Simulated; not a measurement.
# Li4Y4O8, a composed functional: a self-consistent calculation at fixed positions

Program: an electronic-structure code (development build), plane waves with its own PAW datasets. The cell is a known structure type with other elements put in, at an estimated volume, with no exact symmetry. It was generated, and needn't be a real material.

## Input

Lengths are in Å, energies in eV and positions fractional. Keys for the starting density, mixing and convergence are left out.

```yaml
crystal:
  lattice:
    - [6.23748685, -0.00296183, 0.11093719]
    - [-0.00299389, 6.24791936, -0.05418858]
    - [-2.95047798, -0.04622992, 5.44108248]
  atoms:
    - { symbol: Li, position: [0.258571, 0.624235, 0.009127] }
    - { symbol: Li, position: [0.738591, 0.126263, 0.502857] }
    - { symbol: Li, position: [0.756031, 0.378955, 0.005788] }
    - { symbol: Li, position: [0.239295, 0.86111, 0.502033] }
    - { symbol: "Y", position: [0.240111, 0.13373, 0.981306] }
    - { symbol: "Y", position: [0.758631, 0.621449, 0.504031] }
    - { symbol: "Y", position: [0.75821, 0.8646, 0.984591] }
    - { symbol: "Y", position: [0.239773, 0.356943, 0.501721] }
    - { symbol: O, position: [0.002784, 0.143047, 0.203755] }
    - { symbol: O, position: [0.003922, 0.635982, 0.299424] }
    - { symbol: O, position: [0.996257, 0.852968, 0.798838] }
    - { symbol: O, position: [0.999544, 0.35923, 0.683996] }
    - { symbol: O, position: [0.446193, 0.104982, 0.753392] }
    - { symbol: O, position: [0.545976, 0.60192, 0.750481] }
    - { symbol: O, position: [0.54729, 0.893232, 0.249328] }
    - { symbol: O, position: [0.45949, 0.401123, 0.26636] }
kpoints:
  mp_grid: { grid: [3, 3, 4], shift: [0.5, 0.0, 0.5] }
magnetization:
  spin_polarized: false
scf:
  occupations: { method: fermi_dirac }
  lower_state_search: "off"
hamiltonian:
  pseudopotentials: { kind: paw }
  xc: { exchange: { slater: 0.34, rpw86: 0.66 }, correlation: lda }
basis:
  ecutwfc: 420
```

## Result

- Free energy: -20903.7788 eV per cell, -1306.4862 eV per atom (its zero depends on the PAW datasets)
- Energy extrapolated to zero smearing: -20903.7788 eV per cell
- Valence electrons: 104
- k-points at the start of the run: 18
- Spin: not polarised

Electrons near each atom are the smooth valence density's integral over a sphere (radii in Å: Li 1.40, Y 1.40, O 0.95). The spheres may overlap, only waves up to 11 Å⁻¹ are summed, and the values aren't ionic charges.

| Atom | Electrons |
|---|---|
| Li 1 | 2.81 |
| Li 2 | 2.87 |
| Li 3 | 2.85 |
| Li 4 | 2.90 |
| Y 5 | 8.98 |
| Y 6 | 9.09 |
| Y 7 | 9.03 |
| Y 8 | 9.12 |
| O 9 | 5.71 |
| O 10 | 5.69 |
| O 11 | 5.73 |
| O 12 | 5.75 |
| O 13 | 5.71 |
| O 14 | 5.70 |
| O 15 | 5.65 |
| O 16 | 5.69 |

Long-wave Fourier components of the smooth valence density, as the integral over the cell of the density times exp(-iG·r), in electrons:

| h k l | d, Å | Re | Im |
|---|---|---|---|
| 0 1 0 | 6.247 | -1.02 | -0.42 |
| 1 0 0 | 5.536 | 2.84 | -0.11 |
| 0 0 1 | 5.492 | -1.25 | 1.58 |
| 1 0 -1 | 5.311 | -0.48 | 0.24 |
| 1 -1 0 | 4.162 | 18.6 | -0.63 |
| 0 1 -1 | 4.161 | 17.9 | 0.24 |
| 1 1 0 | 4.125 | -18.6 | -1.10 |
| 0 1 1 | 4.090 | 17.6 | 2.60 |
| 1 1 -1 | 4.063 | 0.17 | 1.88 |
| 1 -1 -1 | 4.030 | -0.56 | -1.48 |
| 1 0 1 | 3.226 | -0.19 | 0.15 |
| 0 2 0 | 3.124 | -1.40 | -0.31 |
| 2 0 -1 | 3.116 | 0.50 | 2.57 |
| 1 0 -2 | 3.092 | 3.81 | 1.76 |

This state isn't known to be the ground state.
